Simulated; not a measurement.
# Fe2Sb4, PBE: a self-consistent calculation at fixed positions

Program: an electronic-structure code (development build), plane waves with its own PAW datasets. The cell matches entry 9012580 of the Crystallography Open Database, at 1.039 times its volume per atom.

## Input

Lengths are in Å, energies in eV and positions fractional. Keys for the starting density, mixing and convergence are left out.

```yaml
crystal:
  lattice:
    - [5.90781173, 0.0, 0.0]
    - [0.0, 6.82222204, 0.0]
    - [0.0, 0.0, 3.23841833]
  atoms:
    - { symbol: Fe, position: [0.0, 0.0, 0.0], spin: 4, spin_axis: [1.0, 0.0, 0.0] }
    - { symbol: Fe, position: [0.5, 0.5, 0.5], spin: 4, spin_axis: [-0.5, 0.86602, 0.0] }
    - { symbol: Sb, position: [0.1885, 0.3561, 0.0] }
    - { symbol: Sb, position: [0.8115, 0.6439, 0.0] }
    - { symbol: Sb, position: [0.6885, 0.1439, 0.5] }
    - { symbol: Sb, position: [0.3115, 0.8561, 0.5] }
kpoints:
  mp_grid: { grid: [3, 3, 6], shift: [0.5, 0.0, 0.0] }
magnetization:
  noncollinear: true
  spin_orbit: false
scf:
  occupations: { method: fermi_dirac }
hamiltonian:
  pseudopotentials: { kind: paw }
  xc: pbe
basis:
  ecutwfc: 420
```

## Result

- Free energy: -34898.9777 eV per cell, -5816.4963 eV per atom (its zero depends on the PAW datasets)
- Energy extrapolated to zero smearing: -34898.9049 eV per cell
- Valence electrons: 92
- k-points at the start of the run: 16
- Spin: spinor wavefunctions
- Total spin moment of the cell: about (0.0, 0.0, 0.0) μB

Electrons near each atom are the smooth valence density's integral over a sphere (radii in Å: Fe 1.40, Sb 1.40). The spheres may overlap, only waves up to 11 Å⁻¹ are summed, and the values aren't ionic charges. The spin moments are the program's own, under a smooth weight round each atom that overlaps its neighbours', so an atom can show some of a neighbour's spin and they needn't add up to the total.

| Atom | Electrons | Spin moment (x, y, z), μB |
|---|---|---|
| Fe 1 | 15.71 | 1.22, -0.70, 0.00 |
| Fe 2 | 15.71 | -1.22, 0.70, 0.00 |
| Sb 3 | 13.12 | 0.01, -0.01, 0.00 |
| Sb 4 | 13.12 | 0.01, -0.01, 0.00 |
| Sb 5 | 13.12 | -0.01, 0.01, 0.00 |
| Sb 6 | 13.12 | -0.01, 0.01, 0.00 |

Long-wave Fourier components of the smooth valence density, as its integral over the cell times exp(-iG·r), in electrons:

| h k l | d, Å | Re | Im |
|---|---|---|---|
| 1 1 0 | 4.466 | 16.5 | 0.00 |
| 1 -1 0 | 4.466 | 16.5 | 0.00 |
| 0 2 0 | 3.411 | 15.3 | 0.00 |
| 1 2 0 | 2.954 | 31.4 | 0.00 |
| 1 -2 0 | 2.954 | -31.4 | 0.00 |
| 2 0 0 | 2.954 | -2.37 | 0.00 |
| 0 1 1 | 2.925 | 1.12 | 0.00 |
| 0 1 -1 | 2.925 | 1.12 | 0.00 |
| 1 0 1 | 2.840 | 35.0 | 0.00 |
| 1 0 -1 | 2.840 | 35.0 | 0.00 |
| 2 1 0 | 2.711 | -17.8 | 0.00 |
| 2 -1 0 | 2.711 | 17.8 | 0.00 |
| 1 1 1 | 2.622 | -22.8 | 0.00 |
| 1 1 -1 | 2.622 | -22.8 | 0.00 |

This state isn't known to be the ground state.
